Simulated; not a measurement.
# BaYb2NiO5, PBE: a self-consistent calculation at fixed positions

Program: an electronic-structure code (development build), plane waves with its own PAW datasets. The cell is strained, with displaced atoms. It was generated, and needn't be a real material.

## Input

Lengths are in Å, energies in eV and positions fractional. Keys for the starting density, mixing and convergence are left out.

```yaml
crystal:
  lattice:
    - [-0.040747, 5.533263, -0.059969]
    - [3.815046, -0.026739, -0.003096]
    - [1.891714, 2.811269, -5.532955]
  atoms:
    - { symbol: Ba, position: [0.506021, 0.468735, 0.994061] }
    - { symbol: Yb, position: [0.19778, 0.692098, 0.603676] }
    - { symbol: Yb, position: [0.793739, 0.319302, 0.401611] }
    - { symbol: Ni, position: [0.996019, 0.0308, 0.023091] }
    - { symbol: O, position: [0.399075, 0.154135, 0.691247] }
    - { symbol: O, position: [0.899329, 0.130238, 0.712947] }
    - { symbol: O, position: [0.60125, 0.853369, 0.305697] }
    - { symbol: O, position: [0.106073, 0.84593, 0.300086] }
    - { symbol: O, position: [0.982738, 0.464154, 0.023334] }
kpoints:
  mp_grid: { grid: [4, 5, 3], shift: [0.0, 0.0, 0.5] }
magnetization:
  spin_polarized: false
scf:
  occupations: { method: fermi_dirac, width: 0.0384 }
  lower_state_search: "off"
hamiltonian:
  pseudopotentials: { kind: paw }
  xc: pbe
basis:
  ecutwfc: 420
```

## Result

- Free energy: -42223.9102 eV per cell, -4691.5456 eV per atom (its zero depends on the PAW datasets)
- Energy extrapolated to zero smearing: -42223.8723 eV per cell
- Valence electrons: 106
- k-points at the start of the run: 31
- Spin: not polarised

Electrons near each atom are the smooth valence density's integral over a sphere (radii in Å: Ba 1.40, Yb 1.40, Ni 1.38, O 0.95). The spheres may overlap, only waves up to 11 Å⁻¹ are summed, and the values aren't ionic charges.

| Atom | Electrons |
|---|---|
| Ba 1 | 7.44 |
| Yb 2 | 22.30 |
| Yb 3 | 22.42 |
| Ni 4 | 18.49 |
| O 5 | 5.68 |
| O 6 | 5.64 |
| O 7 | 5.68 |
| O 8 | 5.66 |
| O 9 | 5.90 |

Long-wave Fourier components of the smooth valence density, as its integral over the cell times exp(-iG·r), in electrons:

| h k l | d, Å | Re | Im |
|---|---|---|---|
| 0 0 1 | 5.500 | -12.0 | -2.24 |
| 1 0 1 | 4.985 | 28.6 | -1.39 |
| 1 0 0 | 4.900 | 26.9 | 1.42 |
| 0 1 1 | 3.606 | 7.23 | -5.70 |
| 0 1 0 | 3.602 | 3.01 | -4.01 |
| 1 -1 0 | 3.162 | -20.8 | 0.54 |
| 1 1 1 | 3.119 | -21.3 | -3.53 |
| 1 0 2 | 3.087 | -14.9 | -4.01 |
| 1 0 -1 | 3.027 | -11.5 | 2.66 |
| 2 0 1 | 2.766 | 34.1 | 0.68 |
| 1 -1 1 | 2.754 | 34.5 | 3.92 |
| 0 0 2 | 2.750 | 14.9 | -4.57 |
| 1 1 2 | 2.729 | 35.8 | -6.19 |
| 1 -1 -1 | 2.729 | 37.2 | 5.28 |

This state isn't known to be the ground state.
